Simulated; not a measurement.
# Ba2CuO3, B3LYP: a self-consistent calculation at fixed positions

Program: an electronic-structure code (development build), plane waves with its own PAW datasets. The cell is a known structure type with other elements put in, at an estimated volume. It was generated, and needn't be a real material.

## Input

Lengths are in Å, energies in eV and positions fractional. Keys for the starting density, mixing and convergence are left out.

```yaml
crystal:
  lattice:
    - [0.0, 0.0, 3.82965504]
    - [0.0, -4.07303919, 0.0]
    - [6.65612376, 2.0365196, -1.91482702]
  atoms:
    - { symbol: Ba, position: [0.3539, 0.3539, 0.7078] }
    - { symbol: Ba, position: [0.6461, 0.6461, 0.2922] }
    - { symbol: Cu, position: [0.0, 0.0, 0.0], spin: 0.7 }
    - { symbol: O, position: [0.0, 0.5, 0.0] }
    - { symbol: O, position: [0.1519, 0.1519, 0.3038] }
    - { symbol: O, position: [0.8481, 0.8481, 0.6962] }
  symmetry: { detect: false, time_reversal: true }
kpoints:
  mp_grid: { grid: [3, 3, 2], shift: [0, 0, 0] }
magnetization:
  spin_polarized: true
scf:
  occupations: { method: fermi_dirac, width: 0.0912 }
hamiltonian:
  pseudopotentials: { kind: paw }
  xc: b3lyp
basis:
  ecutwfc: 420
```

## Result

- Free energy: -20275.9690 eV per cell, -3379.3282 eV per atom (its zero depends on the PAW datasets)
- Energy extrapolated to zero smearing: -20275.9690 eV per cell
- Valence electrons: 57
- k-points at the start of the run: 10
- Spin: collinear
- Total spin moment of the cell: about 1.0 μB

Electrons near each atom are the smooth valence density's integral over a sphere (radii in Å: Ba 1.40, Cu 1.40, O 0.95). The spheres may overlap, only waves up to 11 Å⁻¹ are summed, and the values aren't ionic charges. The spin moments are the program's own, from other spheres that don't overlap.

| Atom | Electrons | Spin moment, μB |
|---|---|---|
| Ba 1 | 7.40 | 0.00 |
| Ba 2 | 7.40 | 0.00 |
| Cu 3 | 18.71 | 0.65 |
| O 4 | 5.69 | 0.15 |
| O 5 | 5.65 | 0.10 |
| O 6 | 5.65 | 0.10 |

Long-wave Fourier components of the smooth valence density, as its integral over the cell times exp(-iG·r), in electrons:

| h k l | d, Å | Re | Im |
|---|---|---|---|
| 0 0 1 | 6.656 | 15.6 | 0.00 |
| 0 1 -1 | 3.895 | 10.5 | 0.00 |
| 0 1 0 | 3.895 | 10.5 | 0.00 |
| 1 0 0 | 3.680 | 21.0 | 0.00 |
| 1 0 -1 | 3.680 | 21.0 | 0.00 |
| 0 0 2 | 3.328 | 4.99 | 0.00 |
| 0 1 -2 | 3.001 | 7.34 | 0.00 |
| 0 1 1 | 3.001 | 7.34 | 0.00 |
| 1 0 1 | 2.899 | 16.1 | 0.00 |
| 1 0 -2 | 2.899 | 16.1 | 0.00 |
| 1 1 -1 | 2.790 | 24.4 | 0.00 |
| 1 -1 0 | 2.790 | 24.4 | 0.00 |
| 1 -1 1 | 2.573 | 5.29 | 0.00 |
| 1 1 0 | 2.573 | 5.29 | 0.00 |

This state isn't known to be the ground state.
